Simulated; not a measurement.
# Zr2Zn2Cu4O3VCr, a composed functional: a self-consistent calculation at fixed positions

Program: an electronic-structure code (development build), plane waves with its own PAW datasets. The cell is a stack of two films. It was generated, and needn't be a real material.

## Input

Lengths are in Å, energies in eV and positions fractional. Keys for the starting density, mixing and convergence are left out.

```yaml
crystal:
  lattice:
    - [4.670885, 0.005821, -0.024792]
    - [-2.316627, 4.117466, 0.009939]
    - [-0.066513, -0.007321, 12.891286]
  atoms:
    - { symbol: Zr, position: [0.421636, 0.738674, 0.146463] }
    - { symbol: Zr, position: [0.675718, 0.26871, 0.404694] }
    - { symbol: Zn, position: [0.751146, 0.379686, 0.038063] }
    - { symbol: Zn, position: [0.03527, 0.98839, 0.311181] }
    - { symbol: Cu, position: [0.618204, 0.285281, 0.214187] }
    - { symbol: Cu, position: [0.991193, 0.011241, 0.473376] }
    - { symbol: Cu, position: [0.064652, 0.01868, 0.104064] }
    - { symbol: Cu, position: [0.40845, 0.706763, 0.366837] }
    - { symbol: O, position: [0.356023, 0.029525, 0.602964] }
    - { symbol: V, position: [0.394565, 0.361337, 0.915417] }
    - { symbol: O, position: [0.154357, 0.001304, 0.841129] }
    - { symbol: O, position: [0.703435, 0.26831, 0.841931] }
    - { symbol: Cr, position: [0.764743, 0.9754, 0.70664] }
kpoints:
  mp_grid: { grid: [5, 5, 2], shift: [0.5, 0.0, 0.0] }
magnetization:
  spin_polarized: false
scf:
  occupations: { method: fermi_dirac }
  lower_state_search: "off"
hamiltonian:
  pseudopotentials: { kind: paw }
  xc: { exchange: r2scan, correlation: pbe }
basis:
  ecutwfc: 500
```

## Result

- Free energy: -49551.9403 eV per cell, -3811.6877 eV per atom (its zero depends on the PAW datasets)
- Energy extrapolated to zero smearing: -49551.7860 eV per cell
- Valence electrons: 169
- k-points at the start of the run: 26
- Spin: not polarised

Electrons near each atom are the smooth valence density's integral over a sphere (radii in Å: Zr 1.40, Zn 1.40, Cu 1.40, O 0.95, V 1.40, Cr 1.40). The spheres may overlap, only waves up to 11 Å⁻¹ are summed, and the values aren't ionic charges.

| Atom | Electrons |
|---|---|
| Zr 1 | 9.93 |
| Zr 2 | 10.02 |
| Zn 3 | 11.41 |
| Zn 4 | 11.58 |
| Cu 5 | 18.84 |
| Cu 6 | 18.65 |
| Cu 7 | 18.53 |
| Cu 8 | 18.63 |
| O 9 | 5.39 |
| V 10 | 12.44 |
| O 11 | 5.55 |
| O 12 | 5.51 |
| Cr 13 | 12.39 |

Long-wave Fourier components of the smooth valence density, as its integral over the cell times exp(-iG·r), in electrons:

| h k l | d, Å | Re | Im |
|---|---|---|---|
| 0 0 1 | 12.891 | 1.43 | -42.7 |
| 0 0 2 | 6.445 | -1.85 | 9.28 |
| 0 0 3 | 4.297 | -7.45 | -24.5 |
| 0 1 0 | 4.120 | 40.1 | -21.3 |
| 1 0 0 | 4.074 | -3.86 | 8.70 |
| 1 -1 0 | 4.053 | 19.5 | -10.8 |
| 0 1 -1 | 3.926 | -23.5 | -20.8 |
| 0 1 1 | 3.924 | -17.9 | -17.3 |
| 1 0 -1 | 3.895 | -2.17 | -4.35 |
| 1 -1 -1 | 3.876 | 6.33 | -24.1 |
| 1 0 1 | 3.873 | -9.19 | 5.44 |
| 1 -1 1 | 3.857 | -6.75 | -18.9 |
| 0 1 -2 | 3.473 | 0.52 | 11.4 |
| 0 1 2 | 3.470 | -5.14 | -16.6 |

This state isn't known to be the ground state.
